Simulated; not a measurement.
# Pr2Se6Yb2, PBE: a self-consistent calculation at fixed positions

Program: an electronic-structure code (development build), plane waves with its own PAW datasets. The cell matches entry 1532901 of the Crystallography Open Database, at 1.020 times its volume per atom.

## Input

Lengths are in Å, energies in eV and positions fractional. Keys for the starting density, mixing and convergence are left out.

```yaml
crystal:
  lattice:
    - [4.042438, 0.0, 0.0]
    - [2.021219, -6.570773, 0.0]
    - [0.0, 0.0, -9.934941]
  atoms:
    - { symbol: Pr, position: [0.74829, 0.50342, 0.75] }
    - { symbol: Pr, position: [0.25171, 0.49658, 0.25] }
    - { symbol: Se, position: [0.35599, 0.28802, 0.93736] }
    - { symbol: Se, position: [0.64401, 0.71198, 0.43736] }
    - { symbol: Se, position: [0.64401, 0.71198, 0.06264] }
    - { symbol: Se, position: [0.35599, 0.28802, 0.56264] }
    - { symbol: Yb, position: [0.0, 0.0, 0.0] }
    - { symbol: Yb, position: [0.0, 0.0, 0.5] }
    - { symbol: Se, position: [0.08671, 0.82658, 0.75] }
    - { symbol: Se, position: [0.91329, 0.17342, 0.25] }
kpoints:
  mp_grid: { grid: [5, 3, 2], shift: [0.5, 0.5, 0.0] }
magnetization:
  spin_polarized: false
scf:
  occupations: { method: fermi_dirac }
  lower_state_search: "off"
hamiltonian:
  pseudopotentials: { kind: paw }
  xc: pbe
basis:
  ecutwfc: 420
```

## Result

- Free energy: -74290.0780 eV per cell, -7429.0078 eV per atom (its zero depends on the PAW datasets)
- Energy extrapolated to zero smearing: -74289.5171 eV per cell
- Valence electrons: 170
- k-points at the start of the run: 16
- Spin: not polarised

Electrons near each atom are the smooth valence density's integral over a sphere (radii in Å: Pr 1.40, Se 1.40, Yb 1.40). The spheres may overlap, only waves up to 11 Å⁻¹ are summed, and the values aren't ionic charges.

| Atom | Electrons |
|---|---|
| Pr 1 | 10.29 |
| Pr 2 | 10.29 |
| Se 3 | 15.06 |
| Se 4 | 15.06 |
| Se 5 | 15.06 |
| Se 6 | 15.06 |
| Yb 7 | 22.05 |
| Yb 8 | 22.05 |
| Se 9 | 15.15 |
| Se 10 | 15.15 |

Long-wave Fourier components of the smooth valence density, as its integral over the cell times exp(-iG·r), in electrons:

| h k l | d, Å | Re | Im |
|---|---|---|---|
| 0 1 0 | 6.571 | 22.1 | 0.00 |
| 0 1 1 | 5.481 | -4.45 | 0.00 |
| 0 1 -1 | 5.481 | 4.45 | 0.00 |
| 0 0 2 | 4.968 | 33.7 | 0.00 |
| 0 1 2 | 3.962 | 32.6 | 0.00 |
| 0 1 -2 | 3.962 | 32.6 | 0.00 |
| 1 0 0 | 3.864 | 27.4 | 0.00 |
| 1 1 0 | 3.864 | 27.4 | 0.00 |
| 1 0 1 | 3.601 | 13.5 | 0.00 |
| 1 0 -1 | 3.601 | -13.5 | 0.00 |
| 1 1 1 | 3.601 | -13.5 | 0.00 |
| 1 1 -1 | 3.601 | 13.5 | 0.00 |
| 0 2 0 | 3.285 | -7.24 | 0.00 |
| 0 2 1 | 3.119 | -25.8 | 0.00 |

This state isn't known to be the ground state.
